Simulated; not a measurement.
# V2Cd2Br6, revPBE: a self-consistent calculation at fixed positions

Program: an electronic-structure code (development build), plane waves with its own PAW datasets. The cell is a known structure type with other elements put in, at an estimated volume. It was generated, and needn't be a real material.

## Input

Lengths are in Å, energies in eV and positions fractional. Keys for the starting density, mixing and convergence are left out.

```yaml
crystal:
  lattice:
    - [7.068708, 0.0, 0.0]
    - [-3.534354, 6.121684, 0.0]
    - [0.0, 0.0, 5.992371]
  atoms:
    - { symbol: V, position: [0.0, 0.0, 0.0] }
    - { symbol: V, position: [0.0, 0.0, 0.5] }
    - { symbol: Cd, position: [0.3333, 0.6667, 0.75] }
    - { symbol: Cd, position: [0.6666, 0.3333, 0.25] }
    - { symbol: Br, position: [0.1666, 0.3332, 0.25] }
    - { symbol: Br, position: [0.8334, 0.1666, 0.75] }
    - { symbol: Br, position: [0.6668, 0.8334, 0.25] }
    - { symbol: Br, position: [0.8334, 0.6668, 0.75] }
    - { symbol: Br, position: [0.1666, 0.8334, 0.25] }
    - { symbol: Br, position: [0.3332, 0.1666, 0.75] }
kpoints:
  mp_grid: { grid: [3, 3, 3], shift: [0.0, 0.0, 0.0] }
magnetization:
  spin_polarized: false
scf:
  occupations: { method: fermi_dirac }
  lower_state_search: "off"
hamiltonian:
  pseudopotentials: { kind: paw }
  xc: revpbe
basis:
  ecutwfc: 420
```

## Result

- Free energy: -39082.2526 eV per cell, -3908.2253 eV per atom (its zero depends on the PAW datasets)
- Energy extrapolated to zero smearing: -39082.0282 eV per cell
- Valence electrons: 108
- k-points at the start of the run: 8
- Spin: not polarised

Electrons near each atom are the smooth valence density's integral over a sphere (radii in Å: V 1.40, Cd 1.40, Br 1.40). The spheres may overlap, only waves up to 11 Å⁻¹ are summed, and the values aren't ionic charges.

| Atom | Electrons |
|---|---|
| V 1 | 12.15 |
| V 2 | 12.15 |
| Cd 3 | 18.58 |
| Cd 4 | 18.58 |
| Br 5 | 6.13 |
| Br 6 | 6.13 |
| Br 7 | 6.13 |
| Br 8 | 6.13 |
| Br 9 | 6.13 |
| Br 10 | 6.13 |

Long-wave Fourier components of the smooth valence density, as its integral over the cell times exp(-iG·r), in electrons:

| h k l | d, Å | Re | Im |
|---|---|---|---|
| 0 1 0 | 6.122 | 10.5 | 0.00 |
| 1 0 0 | 6.122 | 10.5 | -0.01 |
| 1 -1 0 | 6.122 | 10.5 | -0.01 |
| 0 1 1 | 4.282 | -20.3 | 0.00 |
| 0 1 -1 | 4.282 | 20.3 | 0.00 |
| 1 0 1 | 4.282 | 20.3 | 0.01 |
| 1 0 -1 | 4.282 | -20.3 | -0.01 |
| 1 -1 1 | 4.282 | -20.3 | -0.01 |
| 1 -1 -1 | 4.282 | 20.3 | 0.01 |
| 1 1 0 | 3.534 | 40.7 | 0.01 |
| 1 -2 0 | 3.534 | 40.7 | 0.01 |
| 2 -1 0 | 3.534 | 40.7 | 0.02 |
| 0 2 0 | 3.061 | -5.61 | 0.00 |
| 2 0 0 | 3.061 | -5.59 | -0.01 |

This state isn't known to be the ground state.
